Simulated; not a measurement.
# GaF6Co2, r2SCAN: a self-consistent calculation at fixed positions

Program: an electronic-structure code (development build), plane waves with its own PAW datasets. The cell is a known structure type with other elements put in, then strained and with its atoms displaced. It was generated, and needn't be a real material.

## Input

Lengths are in Å, energies in eV and positions fractional. Keys for the starting density, mixing and convergence are left out.

```yaml
crystal:
  lattice:
    - [5.792522, -0.215942, 0.092631]
    - [-3.083273, 4.882712, -0.166524]
    - [0.07671, -0.114947, 4.769197]
  atoms:
    - { symbol: Ga, position: [0.979937, 0.975621, 0.973286] }
    - { symbol: F, position: [0.125518, 0.856988, 0.205492] }
    - { symbol: F, position: [0.119035, 0.281461, 0.19315] }
    - { symbol: F, position: [0.748242, 0.900195, 0.215408] }
    - { symbol: F, position: [0.841912, 0.133036, 0.817929] }
    - { symbol: F, position: [0.271762, 0.145028, 0.786366] }
    - { symbol: F, position: [0.889657, 0.720217, 0.787939] }
    - { symbol: Co, position: [0.324905, 0.661392, 0.236937] }
    - { symbol: Co, position: [0.667793, 0.331648, 0.75106] }
kpoints:
  mp_grid: { grid: [4, 4, 4], shift: [0.0, 0.5, 0.0] }
magnetization:
  spin_polarized: false
scf:
  occupations: { method: fermi_dirac }
  lower_state_search: "off"
hamiltonian:
  pseudopotentials: { kind: paw }
  xc: r2scan
basis:
  ecutwfc: 500
```

## Result

- Free energy: -18902.6066 eV per cell, -2100.2896 eV per atom (its zero depends on the PAW datasets)
- Energy extrapolated to zero smearing: -18902.3857 eV per cell
- Valence electrons: 89
- k-points at the start of the run: 32
- Spin: not polarised

Electrons near each atom are the smooth valence density's integral over a sphere (radii in Å: Ga 1.40, F 0.96, Co 1.39). The spheres may overlap, only waves up to 11 Å⁻¹ are summed, and the values aren't ionic charges.

| Atom | Electrons |
|---|---|
| Ga 1 | 17.80 |
| F 2 | 6.81 |
| F 3 | 6.87 |
| F 4 | 6.92 |
| F 5 | 6.86 |
| F 6 | 6.90 |
| F 7 | 7.07 |
| Co 8 | 16.43 |
| Co 9 | 16.56 |

Long-wave Fourier components of the smooth valence density, as its integral over the cell times exp(-iG·r), in electrons:

| h k l | d, Å | Re | Im |
|---|---|---|---|
| 1 -1 0 | 5.113 | 8.02 | 0.04 |
| 1 0 0 | 4.782 | 13.5 | 1.61 |
| 0 0 1 | 4.763 | 22.9 | 1.66 |
| 0 1 0 | 4.761 | 10.7 | 0.23 |
| 1 -1 1 | 3.578 | 42.2 | 3.46 |
| 0 1 -1 | 3.450 | -15.4 | -0.21 |
| 1 -1 -1 | 3.399 | -18.9 | 0.49 |
| 1 0 1 | 3.376 | -14.3 | 0.19 |
| 1 0 -1 | 3.374 | 41.1 | 1.02 |
| 0 1 1 | 3.290 | 39.5 | 1.77 |
| 2 -1 0 | 2.889 | 25.4 | -0.85 |
| 1 -2 0 | 2.874 | 24.1 | 0.06 |
| 1 1 0 | 2.697 | 26.4 | 6.68 |
| 2 -2 0 | 2.556 | -18.7 | -1.88 |

This state isn't known to be the ground state.
